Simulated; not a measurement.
# Fe2P2O6, BLYP: a self-consistent calculation at fixed positions

Program: an electronic-structure code (development build), plane waves with its own PAW datasets. The cell is a known structure type with other elements put in, at an estimated volume. It was generated, and needn't be a real material.

## Input

Lengths are in Å, energies in eV and positions fractional. Keys for the starting density, mixing and convergence are left out.

```yaml
crystal:
  lattice:
    - [2.4013325, 4.15922533, 0.0]
    - [-2.4013325, 4.15922533, 0.0]
    - [0.0, -2.77281722, 5.18821352]
  atoms:
    - { symbol: Fe, position: [0.0, 0.0, 0.0] }
    - { symbol: Fe, position: [0.5, 0.5, 0.5] }
    - { symbol: P, position: [0.25, 0.25, 0.75] }
    - { symbol: P, position: [0.75, 0.75, 0.25] }
    - { symbol: O, position: [0.528, 0.972, 0.75] }
    - { symbol: O, position: [0.25, 0.528, 0.75] }
    - { symbol: O, position: [0.972, 0.25, 0.75] }
    - { symbol: O, position: [0.472, 0.028, 0.25] }
    - { symbol: O, position: [0.75, 0.472, 0.25] }
    - { symbol: O, position: [0.028, 0.75, 0.25] }
kpoints:
  mp_grid: { grid: [5, 5, 4], shift: [0.0, 0.0, 0.5] }
magnetization:
  spin_polarized: false
scf:
  occupations: { method: fermi_dirac }
  lower_state_search: "off"
hamiltonian:
  pseudopotentials: { kind: paw }
  xc: blyp
basis:
  ecutwfc: 420
```

## Result

- Free energy: -13899.1166 eV per cell, -1389.9117 eV per atom (its zero depends on the PAW datasets)
- Energy extrapolated to zero smearing: -13898.9367 eV per cell
- Valence electrons: 78
- k-points at the start of the run: 30
- Spin: not polarised

Electrons near each atom are the smooth valence density's integral over a sphere (radii in Å: Fe 1.40, P 1.39, O 0.95). The spheres may overlap, only waves up to 11 Å⁻¹ are summed, and the values aren't ionic charges.

| Atom | Electrons |
|---|---|
| Fe 1 | 15.51 |
| Fe 2 | 15.51 |
| P 3 | 11.90 |
| P 4 | 11.90 |
| O 5 | 6.14 |
| O 6 | 6.14 |
| O 7 | 6.14 |
| O 8 | 6.14 |
| O 9 | 6.14 |
| O 10 | 6.14 |

Long-wave Fourier components of the smooth valence density, as its integral over the cell times exp(-iG·r), in electrons:

| h k l | d, Å | Re | Im |
|---|---|---|---|
| 0 1 -1 | 3.668 | 14.3 | 0.00 |
| 1 0 -1 | 3.668 | 14.3 | 0.00 |
| 1 1 0 | 3.668 | 14.3 | 0.00 |
| 0 1 1 | 2.841 | 30.9 | 0.00 |
| 1 0 1 | 2.841 | 30.9 | 0.00 |
| 1 1 -2 | 2.841 | 30.9 | 0.00 |
| 0 0 2 | 2.594 | -5.82 | 0.00 |
| 1 -1 0 | 2.401 | 11.8 | 0.00 |
| 1 2 -1 | 2.401 | 11.8 | 0.00 |
| 2 1 -1 | 2.401 | 11.8 | 0.00 |
| 1 2 0 | 2.179 | -15.8 | 0.00 |
| 1 -1 1 | 2.179 | -15.8 | 0.00 |
| 1 -1 -1 | 2.179 | 15.8 | 0.00 |
| 2 1 0 | 2.179 | 15.8 | 0.00 |

This state isn't known to be the ground state.
